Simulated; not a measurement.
# Sn5Au5Mg5, a composed functional: a self-consistent calculation at fixed positions

Program: an electronic-structure code (development build), plane waves with its own PAW datasets. The cell is a slab in vacuum. It was generated, and needn't be a real material.

## Input

Lengths are in Å, energies in eV and positions fractional. Keys for the starting density, mixing and convergence are left out.

```yaml
crystal:
  lattice:
    - [4.631305, 0.0, 0.0]
    - [-2.288557, -4.029963, 0.0]
    - [0.0, 0.0, 34.56774946]
  atoms:
    - { symbol: Sn, position: [0.910298, 0.095299, 0.24589394] }
    - { symbol: Sn, position: [0.546131, 0.377276, 0.35535435] }
    - { symbol: Sn, position: [0.230416, 0.689768, 0.461603] }
    - { symbol: Sn, position: [0.880897, 0.047427, 0.58567726] }
    - { symbol: Sn, position: [0.585703, 0.347074, 0.68863253] }
    - { symbol: Au, position: [0.564899, 0.480615, 0.27185389] }
    - { symbol: Au, position: [0.314269, 0.763814, 0.37940684] }
    - { symbol: Au, position: [0.869651, 0.026464, 0.49488582] }
    - { symbol: Au, position: [0.544207, 0.413305, 0.59834322] }
    - { symbol: Au, position: [0.203717, 0.686113, 0.71385095] }
    - { symbol: Mg, position: [0.217318, 0.747132, 0.30250091] }
    - { symbol: Mg, position: [0.898538, 0.056917, 0.42034596] }
    - { symbol: Mg, position: [0.514855, 0.318498, 0.5177506] }
    - { symbol: Mg, position: [0.223424, 0.792909, 0.63507254] }
    - { symbol: Mg, position: [0.832747, 0.009759, 0.75410606] }
kpoints:
  mp_grid: { grid: [5, 5, 1], shift: [0.0, 0.5, 0.0] }
magnetization:
  spin_polarized: false
scf:
  occupations: { method: fermi_dirac }
  lower_state_search: "off"
hamiltonian:
  pseudopotentials: { kind: paw }
  xc: { exchange: r2scan, correlation: pbe }
efield:
  axis: 3
  dipole_correction: true
  amplitude: 0.294
basis:
  ecutwfc: 500
```

## Result

- Free energy: -105633.5277 eV per cell, -7042.2352 eV per atom (its zero depends on the PAW datasets)
- Energy extrapolated to zero smearing: -105633.4398 eV per cell
- Valence electrons: 215
- k-points at the start of the run: 13
- Spin: not polarised

Electrons near each atom are the smooth valence density's integral over a sphere (radii in Å: Sn 1.40, Au 1.40, Mg 1.40). The spheres may overlap, only waves up to 11 Å⁻¹ are summed, and the values aren't ionic charges.

| Atom | Electrons |
|---|---|
| Sn 1 | 12.12 |
| Sn 2 | 12.23 |
| Sn 3 | 12.24 |
| Sn 4 | 12.26 |
| Sn 5 | 12.19 |
| Au 6 | 17.92 |
| Au 7 | 18.00 |
| Au 8 | 17.95 |
| Au 9 | 17.99 |
| Au 10 | 17.89 |
| Mg 11 | 8.90 |
| Mg 12 | 8.90 |
| Mg 13 | 8.83 |
| Mg 14 | 8.86 |
| Mg 15 | 8.61 |

Long-wave Fourier components of the smooth valence density, as its integral over the cell times exp(-iG·r), in electrons:

| h k l | d, Å | Re | Im |
|---|---|---|---|
| 0 0 1 | 34.568 | -122 | -6.87 |
| 0 0 2 | 17.284 | -21.1 | -0.80 |
| 0 0 3 | 11.523 | 37.2 | 6.13 |
| 0 0 4 | 8.642 | 21.4 | 2.77 |
| 0 0 5 | 6.913 | -18.1 | -7.03 |
| 0 0 6 | 5.761 | -24.9 | -1.60 |
| 0 0 7 | 4.938 | 11.3 | -1.23 |
| 0 0 8 | 4.321 | 41.0 | 25.3 |
| 0 1 0 | 4.030 | -1.72 | 6.77 |
| 1 0 0 | 4.027 | -14.7 | -0.07 |
| 1 -1 0 | 4.004 | 2.39 | 3.30 |
| 0 1 1 | 4.003 | -2.73 | 1.66 |
| 0 1 -1 | 4.003 | -5.53 | -5.77 |
| 1 0 1 | 4.000 | 8.17 | 8.14 |

This state isn't known to be the ground state.
